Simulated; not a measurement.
# Ca2Cr2Se8, PBE with spin-orbit coupling: a self-consistent calculation at fixed positions

Program: an electronic-structure code (development build), plane waves with its own PAW datasets. The cell is a known structure type with other elements put in, at an estimated volume. It was generated, and needn't be a real material.

## Input

Lengths are in Å, energies in eV and positions fractional. Keys for the starting density, mixing and convergence are left out.

```yaml
crystal:
  lattice:
    - [-4.641743, 4.641743, 4.059124]
    - [4.641743, -4.641743, 4.059124]
    - [4.641743, 4.641743, -4.059124]
  atoms:
    - { symbol: Ca, position: [0.0, 0.0, 0.0] }
    - { symbol: Ca, position: [0.75, 0.25, 0.5] }
    - { symbol: Cr, position: [0.5, 0.5, 0.0] }
    - { symbol: Cr, position: [0.25, 0.75, 0.5] }
    - { symbol: Se, position: [0.51, 0.34, 0.17] }
    - { symbol: Se, position: [0.09, 0.42, 0.33] }
    - { symbol: Se, position: [0.17, 0.34, 0.83] }
    - { symbol: Se, position: [0.09, 0.76, 0.67] }
    - { symbol: Se, position: [0.24, 0.91, 0.33] }
    - { symbol: Se, position: [0.66, 0.49, 0.83] }
    - { symbol: Se, position: [0.58, 0.91, 0.67] }
    - { symbol: Se, position: [0.66, 0.83, 0.17] }
kpoints:
  mp_grid: { grid: [3, 3, 3], shift: [0.0, 0.0, 0.0] }
magnetization:
  noncollinear: true
  spin_orbit: true
scf:
  occupations: { method: methfessel_paxton, width: 0.0156 }
hamiltonian:
  pseudopotentials: { kind: paw_fr }
  xc: pbe
basis:
  ecutwfc: 420
```

## Result

- Free energy: -54148.1138 eV per cell, -4512.3428 eV per atom (its zero depends on the PAW datasets)
- Energy extrapolated to zero smearing: -54148.1139 eV per cell
- Valence electrons: 176
- k-points at the start of the run: 6
- Spin: spinor wavefunctions, with every site's spin moment under 0.01 μB

Electrons near each atom are the smooth valence density's integral over a sphere (radii in Å: Ca 1.40, Cr 1.40, Se 1.40). The spheres may overlap, only waves up to 11 Å⁻¹ are summed, and the values aren't ionic charges.

| Atom | Electrons |
|---|---|
| Ca 1 | 8.32 |
| Ca 2 | 8.32 |
| Cr 3 | 15.08 |
| Cr 4 | 15.08 |
| Se 5 | 15.25 |
| Se 6 | 15.25 |
| Se 7 | 15.25 |
| Se 8 | 15.25 |
| Se 9 | 15.25 |
| Se 10 | 15.25 |
| Se 11 | 15.25 |
| Se 12 | 15.25 |

Long-wave Fourier components of the smooth valence density, as its integral over the cell times exp(-iG·r), in electrons:

| h k l | d, Å | Re | Im |
|---|---|---|---|
| 0 1 0 | 6.111 | -14.6 | 14.6 |
| 0 1 -1 | 6.111 | -14.6 | -14.6 |
| 1 0 0 | 6.111 | -14.6 | -14.6 |
| 1 0 -1 | 6.111 | -14.6 | 14.6 |
| 1 -1 1 | 4.642 | 62.5 | 0.00 |
| 1 -1 -1 | 4.642 | 62.5 | 0.00 |
| 0 1 1 | 3.696 | -24.4 | -24.4 |
| 0 1 -2 | 3.696 | -24.4 | 24.4 |
| 1 0 1 | 3.696 | -24.4 | 24.4 |
| 1 0 -2 | 3.696 | -24.4 | -24.4 |
| 1 -2 0 | 3.696 | -24.4 | 24.4 |
| 1 -2 1 | 3.696 | -24.4 | -24.4 |
| 2 -1 0 | 3.696 | -24.4 | 24.4 |
| 2 -1 -1 | 3.696 | -24.4 | -24.4 |

This state isn't known to be the ground state.
